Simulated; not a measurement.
# Ir4Ge4Ce2, PBE: a self-consistent calculation at fixed positions

Program: an electronic-structure code (development build), plane waves with its own PAW datasets. The cell is disordered. It was generated, and needn't be a real material.

## Input

Lengths are in Å, energies in eV and positions fractional. Keys for the starting density, mixing and convergence are left out.

```yaml
crystal:
  lattice:
    - [5.013808, -1.021407, 0.840565]
    - [-0.063517, 6.49029, 0.439087]
    - [0.964135, 0.840123, 5.846]
  atoms:
    - { symbol: Ir, position: [0.410123, 0.195462, 0.099788] }
    - { symbol: Ir, position: [0.144698, 0.284609, 0.486358] }
    - { symbol: Ge, position: [0.976249, 0.085625, 0.974918] }
    - { symbol: Ge, position: [0.903002, 0.570867, 0.458782] }
    - { symbol: Ce, position: [0.474366, 0.752905, 0.212408] }
    - { symbol: Ce, position: [0.198419, 0.775211, 0.773411] }
    - { symbol: Ge, position: [0.786741, 0.446767, 0.155015] }
    - { symbol: Ge, position: [0.612747, 0.56571, 0.831201] }
    - { symbol: Ir, position: [0.85304, 0.937767, 0.444646] }
    - { symbol: Ir, position: [0.582354, 0.211022, 0.569482] }
kpoints:
  mp_grid: { grid: [4, 3, 3], shift: [0.0, 0.5, 0.0] }
magnetization:
  spin_polarized: false
scf:
  occupations: { method: fermi_dirac }
  lower_state_search: "off"
hamiltonian:
  pseudopotentials: { kind: paw }
  xc: pbe
basis:
  ecutwfc: 420
```

## Result

- Free energy: -78070.8912 eV per cell, -7807.0891 eV per atom (its zero depends on the PAW datasets)
- Energy extrapolated to zero smearing: -78070.6966 eV per cell
- Valence electrons: 148
- k-points at the start of the run: 19
- Spin: not polarised

Electrons near each atom are the smooth valence density's integral over a sphere (radii in Å: Ir 1.40, Ge 1.40, Ce 1.40). The spheres may overlap, only waves up to 11 Å⁻¹ are summed, and the values aren't ionic charges.

| Atom | Electrons |
|---|---|
| Ir 1 | 16.07 |
| Ir 2 | 16.12 |
| Ge 3 | 12.99 |
| Ge 4 | 13.77 |
| Ce 5 | 9.58 |
| Ce 6 | 9.56 |
| Ge 7 | 13.56 |
| Ge 8 | 13.48 |
| Ir 9 | 16.10 |
| Ir 10 | 16.13 |

Long-wave Fourier components of the smooth valence density, as its integral over the cell times exp(-iG·r), in electrons:

| h k l | d, Å | Re | Im |
|---|---|---|---|
| 0 1 0 | 6.131 | -3.23 | -18.8 |
| 0 0 1 | 5.509 | -12.7 | -8.97 |
| 0 1 1 | 4.814 | -5.69 | 2.09 |
| 1 0 0 | 4.783 | 3.00 | 18.5 |
| 1 0 1 | 4.434 | -10.4 | -9.73 |
| 1 -1 0 | 4.391 | 13.7 | -17.4 |
| 1 -1 1 | 3.641 | 6.62 | -3.07 |
| 0 1 -1 | 3.628 | 6.73 | 1.15 |
| 1 1 1 | 3.546 | 17.1 | -5.09 |
| 1 1 0 | 3.357 | -2.05 | -6.10 |
| 1 -1 -1 | 3.258 | 7.18 | -8.89 |
| 1 0 -1 | 3.124 | -16.7 | -0.97 |
| 0 2 0 | 3.065 | -2.83 | -15.4 |
| 0 2 1 | 3.063 | 19.1 | -15.1 |

This state isn't known to be the ground state.
